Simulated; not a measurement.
# Ce2C4B4, PBE: a self-consistent calculation at fixed positions

Program: an electronic-structure code (development build), plane waves with its own PAW datasets. The cell is strained, with displaced atoms. It was generated, and needn't be a real material.

## Input

Lengths are in Å, energies in eV and positions fractional. Keys for the starting density, mixing and convergence are left out.

```yaml
crystal:
  lattice:
    - [5.322401, 0.011435, -0.023218]
    - [0.011435, 5.323194, -0.014212]
    - [-0.016542, -0.010125, 3.809531]
  atoms:
    - { symbol: Ce, position: [0.014518, 0.013739, 0.995339] }
    - { symbol: Ce, position: [0.504423, 0.511338, 0.01238] }
    - { symbol: C, position: [0.145891, 0.67019, 0.519226] }
    - { symbol: C, position: [0.339357, 0.160414, 0.493291] }
    - { symbol: C, position: [0.842196, 0.345684, 0.493273] }
    - { symbol: C, position: [0.668576, 0.849133, 0.507838] }
    - { symbol: B, position: [0.363479, 0.869689, 0.504415] }
    - { symbol: B, position: [0.143717, 0.362405, 0.487746] }
    - { symbol: B, position: [0.637932, 0.125908, 0.507058] }
    - { symbol: B, position: [0.875446, 0.649044, 0.48303] }
kpoints:
  mp_grid: { grid: [4, 4, 5], shift: [0.0, 0.0, 0.0] }
magnetization:
  spin_polarized: false
scf:
  occupations: { method: fermi_dirac }
  lower_state_search: "off"
hamiltonian:
  pseudopotentials: { kind: paw }
  xc: pbe
basis:
  ecutwfc: 420
```

## Result

- Free energy: -14782.3094 eV per cell, -1478.2309 eV per atom (its zero depends on the PAW datasets)
- Energy extrapolated to zero smearing: -14782.1419 eV per cell
- Valence electrons: 52
- k-points at the start of the run: 42
- Spin: not polarised

Electrons near each atom are the smooth valence density's integral over a sphere (radii in Å: Ce 1.40, C 1.06, B 1.15). The spheres may overlap, only waves up to 11 Å⁻¹ are summed, and the values aren't ionic charges.

| Atom | Electrons |
|---|---|
| Ce 1 | 9.46 |
| Ce 2 | 9.41 |
| C 3 | 4.37 |
| C 4 | 4.40 |
| C 5 | 4.21 |
| C 6 | 4.40 |
| B 7 | 3.82 |
| B 8 | 3.84 |
| B 9 | 3.91 |
| B 10 | 4.05 |

Long-wave Fourier components of the smooth valence density, as its integral over the cell times exp(-iG·r), in electrons:

| h k l | d, Å | Re | Im |
|---|---|---|---|
| 0 1 0 | 5.323 | 0.58 | 0.09 |
| 1 0 0 | 5.322 | 0.52 | -0.49 |
| 0 0 1 | 3.809 | -6.29 | -0.28 |
| 1 1 0 | 3.772 | 5.75 | -1.11 |
| 1 -1 0 | 3.756 | 6.32 | -0.21 |
| 1 0 -1 | 3.111 | -0.52 | -0.79 |
| 0 1 -1 | 3.106 | 0.06 | -0.90 |
| 0 1 1 | 3.090 | -0.84 | 0.48 |
| 1 0 1 | 3.085 | -0.20 | 0.02 |
| 1 1 -1 | 2.694 | 12.4 | -1.56 |
| 1 -1 -1 | 2.678 | 11.8 | 0.94 |
| 1 -1 1 | 2.671 | 11.4 | 0.04 |
| 1 1 1 | 2.667 | 11.5 | -1.36 |
| 0 2 0 | 2.662 | 2.88 | -0.81 |

This state isn't known to be the ground state.
